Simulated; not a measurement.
# Pb2NiTeO6, r2SCAN: a self-consistent calculation at fixed positions

Program: an electronic-structure code (development build), plane waves with its own PAW datasets. The cell is a known structure type with other elements put in, at an estimated volume. It was generated, and needn't be a real material.

## Input

Lengths are in Å, energies in eV and positions fractional. Keys for the starting density, mixing and convergence are left out.

```yaml
crystal:
  lattice:
    - [-2.805277, 2.805277, 3.966069]
    - [2.805277, -2.805277, 3.966069]
    - [2.805277, 2.805277, -3.966069]
  atoms:
    - { symbol: Pb, position: [0.25, 0.75, 0.5] }
    - { symbol: Pb, position: [0.75, 0.25, 0.5] }
    - { symbol: Ni, position: [0.0, 0.0, 0.0] }
    - { symbol: Te, position: [0.5, 0.5, 0.0] }
    - { symbol: O, position: [0.26145, 0.26145, 0.5229] }
    - { symbol: O, position: [0.26145, 0.73855, 0.0] }
    - { symbol: O, position: [0.73855, 0.73855, 0.4771] }
    - { symbol: O, position: [0.73855, 0.26145, 0.0] }
    - { symbol: O, position: [0.2596, 0.2596, 0.0] }
    - { symbol: O, position: [0.7404, 0.7404, 0.0] }
kpoints:
  mp_grid: { grid: [4, 4, 5], shift: [0.5, 0.5, 0.0] }
magnetization:
  spin_polarized: false
scf:
  occupations: { method: fermi_dirac }
  lower_state_search: "off"
hamiltonian:
  pseudopotentials: { kind: paw }
  xc: r2scan
basis:
  ecutwfc: 500
```

## Result

- Free energy: -40088.1667 eV per cell, -4008.8167 eV per atom (its zero depends on the PAW datasets)
- Energy extrapolated to zero smearing: -40088.1124 eV per cell
- Valence electrons: 98
- k-points at the start of the run: 26
- Spin: not polarised

Electrons near each atom are the smooth valence density's integral over a sphere (radii in Å: Pb 1.40, Ni 1.38, Te 1.40, O 0.95). The spheres may overlap, only waves up to 11 Å⁻¹ are summed, and the values aren't ionic charges.

| Atom | Electrons |
|---|---|
| Pb 1 | 11.75 |
| Pb 2 | 11.75 |
| Ni 3 | 17.54 |
| Te 4 | 15.63 |
| O 5 | 5.78 |
| O 6 | 5.78 |
| O 7 | 5.78 |
| O 8 | 5.78 |
| O 9 | 5.78 |
| O 10 | 5.78 |

Long-wave Fourier components of the smooth valence density, as the integral over the cell of the density times exp(-iG·r), in electrons:

| h k l | d, Å | Re | Im |
|---|---|---|---|
| 0 1 0 | 4.580 | 1.40 | 0.00 |
| 0 1 -1 | 4.580 | 1.40 | 0.00 |
| 1 0 0 | 4.580 | 1.40 | 0.00 |
| 1 0 -1 | 4.580 | 1.40 | 0.00 |
| 0 0 1 | 3.967 | 17.8 | 0.00 |
| 1 -1 0 | 3.967 | 17.8 | 0.00 |
| 1 1 -1 | 3.966 | 17.7 | 0.00 |
| 1 -1 1 | 2.805 | 27.0 | 0.00 |
| 1 -1 -1 | 2.805 | 27.0 | 0.00 |
| 0 2 -1 | 2.805 | 27.0 | 0.00 |
| 1 1 0 | 2.805 | 27.0 | 0.00 |
| 1 1 -2 | 2.805 | 27.0 | 0.00 |
| 2 0 -1 | 2.805 | 27.0 | 0.00 |
| 0 1 1 | 2.392 | 5.16 | 0.00 |

This state isn't known to be the ground state. Spin polarisation was switched off, and a magnetic state may lie much lower.
